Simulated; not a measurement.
# Rb2NaCrF6, a composed functional: a self-consistent calculation at fixed positions

Program: an electronic-structure code (development build), plane waves with its own PAW datasets. The cell matches entry 1532266 of the Crystallography Open Database, at 1.031 times its volume per atom.

## Input

Lengths are in Å, energies in eV and positions fractional. Keys for the starting density, mixing and convergence are left out.

```yaml
crystal:
  lattice:
    - [0.0, 4.25143358, 4.25143358]
    - [4.25143358, 0.0, 4.25143358]
    - [4.25143358, 4.25143358, 0.0]
  atoms:
    - { symbol: Rb, position: [0.25, 0.25, 0.25] }
    - { symbol: Rb, position: [0.75, 0.75, 0.75] }
    - { symbol: Na, position: [0.5, 0.5, 0.5] }
    - { symbol: Cr, position: [0.0, 0.0, 0.0] }
    - { symbol: F, position: [0.77, 0.23, 0.23] }
    - { symbol: F, position: [0.23, 0.77, 0.23] }
    - { symbol: F, position: [0.23, 0.77, 0.77] }
    - { symbol: F, position: [0.77, 0.23, 0.77] }
    - { symbol: F, position: [0.23, 0.23, 0.77] }
    - { symbol: F, position: [0.77, 0.77, 0.23] }
kpoints:
  mp_grid: { grid: [4, 4, 4], shift: [0.0, 0.0, 0.0] }
magnetization:
  spin_polarized: true
scf:
  occupations: { method: fermi_dirac }
hamiltonian:
  pseudopotentials: { kind: paw }
  xc: { exchange: { pbe: 0.2, slater: 0.8 }, correlation: pbe }
basis:
  ecutwfc: 420
```

## Result

- Free energy: -15833.8318 eV per cell, -1583.3832 eV per atom (its zero depends on the PAW datasets)
- Energy extrapolated to zero smearing: -15833.8318 eV per cell
- Valence electrons: 83
- k-points at the start of the run: 8
- Spin: collinear
- Total spin moment of the cell: about 3.0 μB

Electrons near each atom are the smooth valence density's integral over a sphere (radii in Å: Rb 1.40, Na 1.40, Cr 1.40, F 0.96). The spheres may overlap, only waves up to 11 Å⁻¹ are summed, and the values aren't ionic charges. The spin moments are the program's own, from other spheres that don't overlap.

| Atom | Electrons | Spin moment, μB |
|---|---|---|
| Rb 1 | 7.44 | 0.00 |
| Rb 2 | 7.44 | 0.00 |
| Na 3 | 8.42 | 0.00 |
| Cr 4 | 14.00 | 2.38 |
| F 5 | 6.67 | 0.01 |
| F 6 | 6.67 | 0.01 |
| F 7 | 6.67 | 0.01 |
| F 8 | 6.67 | 0.01 |
| F 9 | 6.67 | 0.01 |
| F 10 | 6.67 | 0.01 |

Long-wave Fourier components of the smooth valence density, as its integral over the cell times exp(-iG·r), in electrons:

| h k l | d, Å | Re | Im |
|---|---|---|---|
| 0 0 1 | 4.909 | 8.67 | 0.00 |
| 0 1 0 | 4.909 | 8.67 | 0.00 |
| 1 0 0 | 4.909 | 8.67 | 0.00 |
| 1 1 1 | 4.909 | 8.67 | 0.00 |
| 0 1 1 | 4.251 | 19.6 | 0.00 |
| 1 0 1 | 4.251 | 19.6 | 0.00 |
| 1 1 0 | 4.251 | 19.6 | 0.00 |
| 0 1 -1 | 3.006 | 13.9 | 0.00 |
| 1 0 -1 | 3.006 | 13.9 | 0.00 |
| 1 1 2 | 3.006 | 13.9 | 0.00 |
| 1 2 1 | 3.006 | 13.9 | 0.00 |
| 1 -1 0 | 3.006 | 13.9 | 0.00 |
| 2 1 1 | 3.006 | 13.9 | 0.00 |
| 0 1 2 | 2.564 | 0.89 | 0.00 |

This state isn't known to be the ground state.
